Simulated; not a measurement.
# Cs2InAgCl6, a composed functional: a self-consistent calculation at fixed positions

Program: an electronic-structure code (development build), plane waves with its own PAW datasets. The cell is strained, with displaced atoms. It was generated, and needn't be a real material.

## Input

Lengths are in Å, energies in eV and positions fractional. Keys for the starting density, mixing and convergence are left out.

```yaml
crystal:
  lattice:
    - [-0.04049, 5.146155, 5.416965]
    - [5.515901, -0.188333, 5.564808]
    - [5.201918, 4.980014, 0.125651]
  atoms:
    - { symbol: Cs, position: [0.267704, 0.269502, 0.232285] }
    - { symbol: Cs, position: [0.757508, 0.740025, 0.754581] }
    - { symbol: In, position: [0.02024, 0.002532, 0.96744] }
    - { symbol: Ag, position: [0.527789, 0.498537, 0.48939] }
    - { symbol: Cl, position: [0.787065, 0.222827, 0.211304] }
    - { symbol: Cl, position: [0.241438, 0.753358, 0.253931] }
    - { symbol: Cl, position: [0.254314, 0.730743, 0.742887] }
    - { symbol: Cl, position: [0.754128, 0.213435, 0.799355] }
    - { symbol: Cl, position: [0.221559, 0.248289, 0.742882] }
    - { symbol: Cl, position: [0.748207, 0.777687, 0.239107] }
kpoints:
  mp_grid: { grid: [2, 2, 2], shift: [0, 0, 0] }
magnetization:
  spin_polarized: false
scf:
  occupations: { method: fermi_dirac }
hamiltonian:
  pseudopotentials: { kind: paw }
  xc: { preset: r2scan0, exx: 0.265 }
basis:
  ecutwfc: 500
```

## Result

The hybrid ran on the mesh above. Its free energy and density were then corrected to a 3×3×3 mesh, by adding the change that an r2SCAN run showed between the two meshes.

- Free energy: -31103.7020 eV per cell, -3110.3702 eV per atom (its zero depends on the PAW datasets)
- Valence electrons: 92
- k-points at the start of the run: 8
- Spin: not polarised

Electrons near each atom are the smooth valence density's integral over a sphere (radii in Å: Cs 1.40, In 1.40, Ag 1.40, Cl 1.28). The spheres may overlap, only waves up to 11 Å⁻¹ are summed, and the values aren't ionic charges.

| Atom | Electrons |
|---|---|
| Cs 1 | 6.68 |
| Cs 2 | 6.67 |
| In 3 | 11.38 |
| Ag 4 | 17.83 |
| Cl 5 | 6.26 |
| Cl 6 | 6.23 |
| Cl 7 | 6.23 |
| Cl 8 | 6.33 |
| Cl 9 | 6.26 |
| Cl 10 | 6.23 |

Long-wave Fourier components of the smooth valence density, as its integral over the cell times exp(-iG·r), in electrons:

| h k l | d, Å | Re | Im |
|---|---|---|---|
| 0 1 0 | 6.388 | -4.36 | -0.12 |
| 1 0 0 | 6.166 | -3.58 | 1.58 |
| 1 1 1 | 6.086 | -2.37 | 2.41 |
| 0 0 1 | 5.906 | -2.35 | 0.88 |
| 1 1 0 | 5.423 | 26.0 | -1.50 |
| 0 1 1 | 5.365 | 26.4 | -1.24 |
| 1 0 1 | 5.149 | 26.0 | 3.04 |
| 1 2 1 | 3.914 | 23.6 | -4.07 |
| 1 -1 0 | 3.846 | 23.1 | 0.96 |
| 0 1 -1 | 3.737 | 22.9 | -4.44 |
| 2 1 1 | 3.731 | 22.2 | -6.58 |
| 1 0 -1 | 3.721 | 21.8 | -3.63 |
| 1 1 2 | 3.596 | 22.3 | 1.89 |
| 0 2 1 | 3.336 | -3.56 | -0.44 |

This state isn't known to be the ground state.
